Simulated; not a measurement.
# O6MnMoBa2, r2SCAN: a self-consistent calculation at fixed positions

Program: an electronic-structure code (development build), plane waves with its own PAW datasets. The cell is a known structure type with other elements put in, then strained and with its atoms displaced. It was generated, and needn't be a real material.

## Input

Lengths are in Å, energies in eV and positions fractional. Keys for the starting density, mixing and convergence are left out.

```yaml
crystal:
  lattice:
    - [0.021432, 5.710494, -0.03309]
    - [5.672538, 0.022701, -0.036294]
    - [-2.796565, 2.857679, -3.988765]
  atoms:
    - { symbol: O, position: [0.263839, 0.734882, 0.471012] }
    - { symbol: O, position: [0.727052, 0.265842, 0.529814] }
    - { symbol: O, position: [0.230947, 0.694714, 0.99659] }
    - { symbol: O, position: [0.775078, 0.312996, 0.007465] }
    - { symbol: Mn, position: [0.006368, 0.997813, 0.996674] }
    - { symbol: Mo, position: [0.502635, 0.501059, 0.998628] }
    - { symbol: O, position: [0.30909, 0.251637, 0.993623] }
    - { symbol: O, position: [0.687509, 0.7547, 0.011449] }
    - { symbol: Ba, position: [0.746447, 0.746566, 0.490395] }
    - { symbol: Ba, position: [0.242323, 0.259282, 0.519582] }
kpoints:
  mp_grid: { grid: [4, 4, 5], shift: [0.0, 0.0, 0.0] }
magnetization:
  spin_polarized: false
scf:
  occupations: { method: cold, width: 0.0278 }
  lower_state_search: "off"
hamiltonian:
  pseudopotentials: { kind: paw }
  xc: r2scan
basis:
  ecutwfc: 500
```

## Result

- Free energy: -24219.3138 eV per cell, -2421.9314 eV per atom (its zero depends on the PAW datasets)
- Energy extrapolated to zero smearing: -24219.3139 eV per cell
- Valence electrons: 85
- k-points at the start of the run: 42
- Spin: not polarised

Electrons near each atom are the smooth valence density's integral over a sphere (radii in Å: O 0.95, Mn 1.40, Mo 1.40, Ba 1.40). The spheres may overlap, only waves up to 11 Å⁻¹ are summed, and the values aren't ionic charges.

| Atom | Electrons |
|---|---|
| O 1 | 5.78 |
| O 2 | 5.78 |
| O 3 | 5.79 |
| O 4 | 5.78 |
| Mn 5 | 14.30 |
| Mo 6 | 14.51 |
| O 7 | 5.82 |
| O 8 | 5.83 |
| Ba 9 | 7.44 |
| Ba 10 | 7.44 |

Long-wave Fourier components of the smooth valence density, as its integral over the cell times exp(-iG·r), in electrons:

| h k l | d, Å | Re | Im |
|---|---|---|---|
| 1 0 1 | 4.664 | 0.78 | -0.21 |
| 0 1 0 | 4.653 | -3.20 | 0.34 |
| 1 0 0 | 4.624 | -1.44 | -0.44 |
| 0 1 -1 | 4.594 | -3.45 | 0.09 |
| 1 1 0 | 4.040 | 20.6 | -0.74 |
| 1 -1 1 | 4.009 | 20.8 | -0.13 |
| 0 0 1 | 3.990 | 21.4 | 0.39 |
| 1 1 1 | 2.862 | 13.9 | -0.67 |
| 2 0 1 | 2.855 | 17.1 | 0.34 |
| 0 2 -1 | 2.836 | 16.6 | 0.30 |
| 1 -1 0 | 2.833 | 14.1 | -0.35 |
| 1 -1 2 | 2.824 | 14.2 | -0.18 |
| 1 1 -1 | 2.816 | 14.3 | -0.94 |
| 2 1 1 | 2.446 | 12.1 | -0.69 |

This state isn't known to be the ground state.
